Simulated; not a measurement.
# Hg2Ru2Sn2, r2SCAN: a self-consistent calculation at fixed positions

Program: an electronic-structure code (development build), plane waves with its own PAW datasets. The cell is a known structure type with other elements put in, then strained and with its atoms displaced. It was generated, and needn't be a real material.

## Input

Lengths are in Å, energies in eV and positions fractional. Keys for the starting density, mixing and convergence are left out.

```yaml
crystal:
  lattice:
    - [4.340931, 0.00063, 8.0e-06]
    - [-2.16992, 3.755917, 0.00066]
    - [1.5e-05, 0.001532, 8.667701]
  atoms:
    - { symbol: Hg, position: [0.401573, 0.722795, 0.26154] }
    - { symbol: Hg, position: [0.719709, 0.360886, 0.761366] }
    - { symbol: Ru, position: [0.994788, 0.944128, 0.970432] }
    - { symbol: Ru, position: [0.999014, 0.94197, 0.522864] }
    - { symbol: Sn, position: [0.273107, 0.636243, 0.787699] }
    - { symbol: Sn, position: [0.657913, 0.363594, 0.226832] }
kpoints:
  mp_grid: { grid: [5, 5, 2], shift: [0.0, 0.0, 0.0] }
magnetization:
  spin_polarized: false
scf:
  occupations: { method: fermi_dirac }
  lower_state_search: "off"
hamiltonian:
  pseudopotentials: { kind: paw }
  xc: r2scan
basis:
  ecutwfc: 500
```

## Result

- Free energy: -51503.1164 eV per cell, -8583.8527 eV per atom (its zero depends on the PAW datasets)
- Energy extrapolated to zero smearing: -51502.9978 eV per cell
- Valence electrons: 100
- k-points at the start of the run: 26
- Spin: not polarised

Electrons near each atom are the smooth valence density's integral over a sphere (radii in Å: Hg 1.40, Ru 1.40, Sn 1.40). The spheres may overlap, only waves up to 11 Å⁻¹ are summed, and the values aren't ionic charges.

| Atom | Electrons |
|---|---|
| Hg 1 | 18.93 |
| Hg 2 | 19.14 |
| Ru 3 | 14.81 |
| Ru 4 | 14.59 |
| Sn 5 | 12.89 |
| Sn 6 | 12.52 |

Long-wave Fourier components of the smooth valence density, as its integral over the cell times exp(-iG·r), in electrons:

| h k l | d, Å | Re | Im |
|---|---|---|---|
| 0 0 1 | 8.668 | 4.77 | 4.68 |
| 0 0 2 | 4.334 | -26.8 | 7.29 |
| 1 0 0 | 3.759 | 1.64 | 4.86 |
| 1 -1 0 | 3.758 | -2.89 | -7.78 |
| 0 1 0 | 3.756 | -3.03 | 11.3 |
| 1 0 1 | 3.449 | -5.84 | 16.7 |
| 1 0 -1 | 3.449 | 4.96 | -15.1 |
| 1 -1 -1 | 3.448 | -10.9 | 1.78 |
| 1 -1 1 | 3.448 | 7.20 | -3.61 |
| 0 1 1 | 3.447 | 6.77 | -4.34 |
| 0 1 -1 | 3.446 | -12.2 | 1.81 |
| 0 0 3 | 2.889 | -9.03 | 10.2 |
| 1 0 2 | 2.840 | 38.7 | -4.05 |
| 1 -1 -2 | 2.840 | 40.2 | -2.66 |

This state isn't known to be the ground state.
